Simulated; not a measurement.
# S2Cd6Pt, r2SCAN: a self-consistent calculation at fixed positions

Program: an electronic-structure code (development build), plane waves with its own PAW datasets. The cell is a known structure type with other elements put in, at an estimated volume. It was generated, and needn't be a real material.

## Input

Lengths are in Å, energies in eV and positions fractional. Keys for the starting density, mixing and convergence are left out.

```yaml
crystal:
  lattice:
    - [0.0, 4.643661, 4.643661]
    - [4.643661, 0.0, 4.643661]
    - [4.643661, 4.643661, 0.0]
  atoms:
    - { symbol: S, position: [0.25, 0.25, 0.25] }
    - { symbol: S, position: [0.75, 0.75, 0.75] }
    - { symbol: Cd, position: [0.2392, 0.2392, 0.7608] }
    - { symbol: Cd, position: [0.7608, 0.7608, 0.2392] }
    - { symbol: Cd, position: [0.7608, 0.2392, 0.2392] }
    - { symbol: Cd, position: [0.2392, 0.7608, 0.7608] }
    - { symbol: Cd, position: [0.2392, 0.7608, 0.2392] }
    - { symbol: Cd, position: [0.7608, 0.2392, 0.7608] }
    - { symbol: Pt, position: [0.0, 0.0, 0.0] }
kpoints:
  mp_grid: { grid: [4, 4, 4], shift: [0.0, 0.0, 0.0] }
magnetization:
  spin_polarized: false
scf:
  occupations: { method: fermi_dirac, width: 0.065 }
  lower_state_search: "off"
hamiltonian:
  pseudopotentials: { kind: paw }
  xc: r2scan
basis:
  ecutwfc: 500
```

## Result

- Free energy: -63949.4950 eV per cell, -7105.4994 eV per atom (its zero depends on the PAW datasets)
- Energy extrapolated to zero smearing: -63949.4668 eV per cell
- Valence electrons: 150
- k-points at the start of the run: 8
- Spin: not polarised

Electrons near each atom are the smooth valence density's integral over a sphere (radii in Å: S 1.32, Cd 1.40, Pt 1.40). The spheres may overlap, only waves up to 11 Å⁻¹ are summed, and the values aren't ionic charges.

| Atom | Electrons |
|---|---|
| S 1 | 5.06 |
| S 2 | 5.06 |
| Cd 3 | 18.98 |
| Cd 4 | 18.98 |
| Cd 5 | 18.98 |
| Cd 6 | 18.98 |
| Cd 7 | 18.98 |
| Cd 8 | 18.98 |
| Pt 9 | 18.67 |

Long-wave Fourier components of the smooth valence density, as its integral over the cell times exp(-iG·r), in electrons:

| h k l | d, Å | Re | Im |
|---|---|---|---|
| 0 0 1 | 5.362 | 22.4 | 0.00 |
| 0 1 0 | 5.362 | 22.4 | 0.00 |
| 1 0 0 | 5.362 | 22.4 | 0.00 |
| 1 1 1 | 5.362 | 22.4 | 0.00 |
| 0 1 1 | 4.644 | 39.4 | 0.00 |
| 1 0 1 | 4.644 | 39.4 | 0.00 |
| 1 1 0 | 4.644 | 39.4 | 0.00 |
| 0 1 -1 | 3.284 | -9.93 | 0.00 |
| 1 0 -1 | 3.284 | -9.93 | 0.00 |
| 1 1 2 | 3.284 | -9.93 | 0.00 |
| 1 -1 0 | 3.284 | -9.93 | 0.00 |
| 1 2 1 | 3.284 | -9.93 | 0.00 |
| 2 1 1 | 3.284 | -9.93 | 0.00 |
| 0 1 2 | 2.800 | 8.45 | 0.00 |

This state isn't known to be the ground state.
